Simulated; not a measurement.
# CH4, r2SCAN: a self-consistent calculation at fixed positions

Program: an electronic-structure code (development build), plane waves with its own PAW datasets. The system is an isolated atom, molecule or cluster in a periodic box.

## Input

Lengths are in Å, energies in eV and positions fractional. Keys for the starting density, mixing and convergence are left out.

```yaml
crystal:
  lattice:
    - [12.290755, 0.0, 0.0]
    - [0.0, 12.224443, 0.0]
    - [0.0, 0.0, 12.426862]
  atoms:
    - { symbol: C, position: [0.477251758, 0.486664719, 0.50326239] }
    - { symbol: H, position: [0.449686622, 0.444468617, 0.429817577] }
    - { symbol: H, position: [0.466297411, 0.436934705, 0.570182423] }
    - { symbol: H, position: [0.565422675, 0.500769706, 0.488327669] }
    - { symbol: H, position: [0.434577325, 0.563065295, 0.510819865] }
kpoints:
  mp_grid: { grid: [1, 1, 1], shift: [0.0, 0.0, 0.0] }
magnetization:
  spin_polarized: false
scf:
  occupations: { method: fermi_dirac }
  lower_state_search: "off"
hamiltonian:
  pseudopotentials: { kind: paw }
  xc: r2scan
basis:
  ecutwfc: 500
```

## Result

- Free energy: -316.6199 eV per cell, -63.3240 eV per atom (its zero depends on the PAW datasets)
- Energy extrapolated to zero smearing: -316.6199 eV per cell
- Valence electrons: 8
- k-points at the start of the run: 1
- Spin: not polarised

Electrons near each atom are the smooth valence density's integral over a sphere (radii in Å: C 1.06, H 0.66). The spheres may overlap, only waves up to 11 Å⁻¹ are summed, and the values aren't ionic charges.

| Atom | Electrons |
|---|---|
| C 1 | 4.64 |
| H 2 | 0.86 |
| H 3 | 0.94 |
| H 4 | 0.85 |
| H 5 | 0.89 |

Long-wave Fourier components of the smooth valence density, as its integral over the cell times exp(-iG·r), in electrons:

| h k l | d, Å | Re | Im |
|---|---|---|---|
| 0 0 1 | 12.427 | -7.59 | 0.08 |
| 1 0 0 | 12.291 | -7.51 | -1.06 |
| 0 1 0 | 12.224 | -7.55 | -0.65 |
| 1 0 1 | 8.739 | 7.14 | 0.90 |
| 1 0 -1 | 8.739 | 7.11 | 1.07 |
| 0 1 1 | 8.715 | 7.17 | 0.51 |
| 0 1 -1 | 8.715 | 7.18 | 0.64 |
| 1 1 0 | 8.667 | 7.01 | 1.60 |
| 1 -1 0 | 8.667 | 7.17 | 0.34 |
| 1 1 1 | 7.109 | -6.69 | -1.38 |
| 1 1 -1 | 7.109 | -6.65 | -1.55 |
| 1 -1 1 | 7.109 | -6.82 | -0.29 |
| 1 -1 -1 | 7.109 | -6.79 | -0.40 |
| 0 0 2 | 6.213 | 6.50 | -0.14 |

This state isn't known to be the ground state.
